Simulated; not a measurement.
# Cu3VSe4, PBE: a self-consistent calculation at fixed positions

Program: an electronic-structure code (development build), plane waves with its own PAW datasets. The cell is strained, with displaced atoms. It was generated, and needn't be a real material.

## Input

Lengths are in Å, energies in eV and positions fractional. Keys for the starting density, mixing and convergence are left out.

```yaml
crystal:
  lattice:
    - [5.769977, -0.000221, -0.001476]
    - [-0.000221, 5.71444, -0.102958]
    - [-0.001476, -0.102958, 5.715467]
  atoms:
    - { symbol: Cu, position: [0.995984, 0.495867, 0.492614] }
    - { symbol: Cu, position: [0.49906, 0.993138, 0.501825] }
    - { symbol: Cu, position: [0.501136, 0.492358, 0.007653] }
    - { symbol: V, position: [0.50838, 0.498384, 0.501517] }
    - { symbol: Se, position: [0.251317, 0.257779, 0.255588] }
    - { symbol: Se, position: [0.24499, 0.744875, 0.741175] }
    - { symbol: Se, position: [0.743566, 0.746125, 0.249653] }
    - { symbol: Se, position: [0.746956, 0.248434, 0.738238] }
kpoints:
  mp_grid: { grid: [3, 3, 3], shift: [0.0, 0.5, 0.5] }
magnetization:
  spin_polarized: false
scf:
  occupations: { method: fermi_dirac }
  lower_state_search: "off"
hamiltonian:
  pseudopotentials: { kind: paw }
  xc: pbe
basis:
  ecutwfc: 420
```

## Result

- Free energy: -44667.8680 eV per cell, -5583.4835 eV per atom (its zero depends on the PAW datasets)
- Energy extrapolated to zero smearing: -44667.8624 eV per cell
- Valence electrons: 134
- k-points at the start of the run: 14
- Spin: not polarised

Electrons near each atom are the smooth valence density's integral over a sphere (radii in Å: Cu 1.40, V 1.40, Se 1.40). The spheres may overlap, only waves up to 11 Å⁻¹ are summed, and the values aren't ionic charges.

| Atom | Electrons |
|---|---|
| Cu 1 | 18.54 |
| Cu 2 | 18.53 |
| Cu 3 | 18.51 |
| V 4 | 12.18 |
| Se 5 | 15.05 |
| Se 6 | 15.01 |
| Se 7 | 15.03 |
| Se 8 | 15.04 |

Long-wave Fourier components of the smooth valence density, as its integral over the cell times exp(-iG·r), in electrons:

| h k l | d, Å | Re | Im |
|---|---|---|---|
| 1 0 0 | 5.770 | -29.2 | 1.04 |
| 0 0 1 | 5.713 | -30.9 | -1.40 |
| 0 1 0 | 5.712 | -30.0 | -0.64 |
| 0 1 -1 | 4.114 | -6.21 | -2.53 |
| 1 0 -1 | 4.061 | -6.34 | -1.01 |
| 1 -1 0 | 4.059 | -6.39 | -0.29 |
| 1 1 0 | 4.059 | -6.30 | -0.31 |
| 1 0 1 | 4.059 | -6.28 | 0.04 |
| 0 1 1 | 3.968 | -6.33 | 2.01 |
| 1 1 -1 | 3.350 | 36.7 | -43.7 |
| 1 -1 1 | 3.349 | 38.5 | -47.3 |
| 1 -1 -1 | 3.270 | 36.8 | 44.9 |
| 1 1 1 | 3.269 | 34.1 | 47.9 |
| 2 0 0 | 2.885 | 8.53 | -1.92 |

This state isn't known to be the ground state.
